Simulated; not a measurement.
# Rb2Li2Cr2H7, PBE: a self-consistent calculation at fixed positions

Program: an electronic-structure code (development build), plane waves with its own PAW datasets. The cell is a crystal's, with a point defect. It was generated, and needn't be a real material.

## Input

Lengths are in Å, energies in eV and positions fractional. Keys for the starting density, mixing and convergence are left out.

```yaml
crystal:
  lattice:
    - [5.64172, -0.169056, 0.071601]
    - [-2.967267, 4.743291, -0.035648]
    - [0.120158, 0.000296, 9.079647]
  atoms:
    - { symbol: Rb, position: [0.011239, 0.980208, 0.995138] }
    - { symbol: Rb, position: [0.010105, 0.015751, 0.503394] }
    - { symbol: Li, position: [0.320612, 0.617561, 0.175848] }
    - { symbol: Li, position: [0.68951, 0.299254, 0.681201] }
    - { symbol: Cr, position: [0.351601, 0.665141, 0.802894] }
    - { symbol: Cr, position: [0.694581, 0.353148, 0.298779] }
    - { symbol: H, position: [0.350034, 0.709201, 0.955278] }
    - { symbol: H, position: [0.66667, 0.344948, 0.461697] }
    - { symbol: H, position: [0.447826, 0.369964, 0.235018] }
    - { symbol: H, position: [0.643642, 0.023373, 0.241211] }
    - { symbol: H, position: [0.961846, 0.622584, 0.243777] }
    - { symbol: H, position: [0.370235, 0.389112, 0.724079] }
    - { symbol: H, position: [0.025859, 0.694513, 0.741923] }
kpoints:
  mp_grid: { grid: [4, 4, 2], shift: [0.5, 0.5, 0.0] }
magnetization:
  spin_polarized: false
scf:
  occupations: { method: fermi_dirac }
  lower_state_search: "off"
hamiltonian:
  pseudopotentials: { kind: paw }
  xc: pbe
basis:
  ecutwfc: 420
```

## Result

- Free energy: -13803.9958 eV per cell, -1061.8458 eV per atom (its zero depends on the PAW datasets)
- Energy extrapolated to zero smearing: -13803.7134 eV per cell
- Valence electrons: 59
- k-points at the start of the run: 16
- Spin: not polarised

Electrons near each atom are the smooth valence density's integral over a sphere (radii in Å: Rb 1.40, Li 1.40, Cr 1.40, H 0.66). The spheres may overlap, only waves up to 11 Å⁻¹ are summed, and the values aren't ionic charges.

| Atom | Electrons |
|---|---|
| Rb 1 | 7.46 |
| Rb 2 | 7.45 |
| Li 3 | 2.50 |
| Li 4 | 2.48 |
| Cr 5 | 13.31 |
| Cr 6 | 13.75 |
| H 7 | 0.81 |
| H 8 | 0.77 |
| H 9 | 0.72 |
| H 10 | 0.65 |
| H 11 | 0.75 |
| H 12 | 0.66 |
| H 13 | 0.61 |

Long-wave Fourier components of the smooth valence density, as its integral over the cell times exp(-iG·r), in electrons:

| h k l | d, Å | Re | Im |
|---|---|---|---|
| 0 0 1 | 9.077 | 0.39 | -0.57 |
| 1 -1 0 | 4.955 | -1.65 | -0.75 |
| 1 0 0 | 4.692 | -1.49 | 0.72 |
| 0 1 0 | 4.652 | -5.06 | 0.48 |
| 0 0 2 | 4.539 | -12.0 | 10.5 |
| 1 -1 1 | 4.390 | -15.6 | 9.69 |
| 1 -1 -1 | 4.309 | 16.4 | 6.16 |
| 1 0 1 | 4.207 | 15.6 | -10.6 |
| 0 1 1 | 4.142 | -15.0 | 11.7 |
| 0 1 -1 | 4.138 | 15.2 | 8.50 |
| 1 0 -1 | 4.131 | -17.8 | -7.71 |
| 1 -1 2 | 3.384 | 17.1 | -5.07 |
| 1 -1 -2 | 3.310 | 17.5 | 4.14 |
| 1 0 2 | 3.299 | 16.4 | -6.48 |

This state isn't known to be the ground state.
